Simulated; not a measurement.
# Sc2Sb6Ba2, PBE: a self-consistent calculation at fixed positions

Program: an electronic-structure code (development build), plane waves with its own PAW datasets. The cell is a known structure type with other elements put in, at an estimated volume. It was generated, and needn't be a real material.

## Input

Lengths are in Å, energies in eV and positions fractional. Keys for the starting density, mixing and convergence are left out.

```yaml
crystal:
  lattice:
    - [7.25644, 0.0, 0.0]
    - [-3.62822, 6.284264, 0.0]
    - [0.0, 0.0, 6.227478]
  atoms:
    - { symbol: Sc, position: [0.0, 0.0, 0.0] }
    - { symbol: Sc, position: [0.0, 0.0, 0.5] }
    - { symbol: Sb, position: [0.1655, 0.331, 0.25] }
    - { symbol: Sb, position: [0.8345, 0.1655, 0.75] }
    - { symbol: Sb, position: [0.669, 0.8345, 0.25] }
    - { symbol: Sb, position: [0.8345, 0.669, 0.75] }
    - { symbol: Sb, position: [0.1655, 0.8345, 0.25] }
    - { symbol: Sb, position: [0.331, 0.1655, 0.75] }
    - { symbol: Ba, position: [0.3333, 0.6667, 0.75] }
    - { symbol: Ba, position: [0.6666, 0.3333, 0.25] }
kpoints:
  mp_grid: { grid: [3, 3, 3], shift: [0.0, 0.0, 0.0] }
magnetization:
  spin_polarized: false
scf:
  occupations: { method: fermi_dirac }
  lower_state_search: "off"
hamiltonian:
  pseudopotentials: { kind: paw }
  xc: pbe
basis:
  ecutwfc: 420
```

## Result

- Free energy: -55080.7619 eV per cell, -5508.0762 eV per atom (its zero depends on the PAW datasets)
- Energy extrapolated to zero smearing: -55080.6684 eV per cell
- Valence electrons: 132
- k-points at the start of the run: 8
- Spin: not polarised

Electrons near each atom are the smooth valence density's integral over a sphere (radii in Å: Sc 1.40, Sb 1.40, Ba 1.40). The spheres may overlap, only waves up to 11 Å⁻¹ are summed, and the values aren't ionic charges.

| Atom | Electrons |
|---|---|
| Sc 1 | 10.31 |
| Sc 2 | 10.31 |
| Sb 3 | 13.21 |
| Sb 4 | 13.21 |
| Sb 5 | 13.21 |
| Sb 6 | 13.21 |
| Sb 7 | 13.21 |
| Sb 8 | 13.21 |
| Ba 9 | 7.35 |
| Ba 10 | 7.35 |

Long-wave Fourier components of the smooth valence density, as its integral over the cell times exp(-iG·r), in electrons:

| h k l | d, Å | Re | Im |
|---|---|---|---|
| 0 1 0 | 6.284 | 25.3 | 0.00 |
| 1 0 0 | 6.284 | 25.3 | 0.00 |
| 1 -1 0 | 6.284 | 25.3 | 0.00 |
| 0 1 1 | 4.423 | 9.61 | 0.00 |
| 0 1 -1 | 4.423 | -9.61 | 0.00 |
| 1 0 1 | 4.423 | -9.61 | 0.00 |
| 1 0 -1 | 4.423 | 9.61 | 0.00 |
| 1 -1 1 | 4.423 | 9.61 | 0.00 |
| 1 -1 -1 | 4.423 | -9.61 | 0.00 |
| 1 1 0 | 3.628 | 3.53 | 0.00 |
| 1 -2 0 | 3.628 | 3.53 | 0.00 |
| 2 -1 0 | 3.628 | 3.53 | 0.01 |
| 0 2 0 | 3.142 | -18.0 | 0.00 |
| 2 0 0 | 3.142 | -18.0 | 0.00 |

This state isn't known to be the ground state.
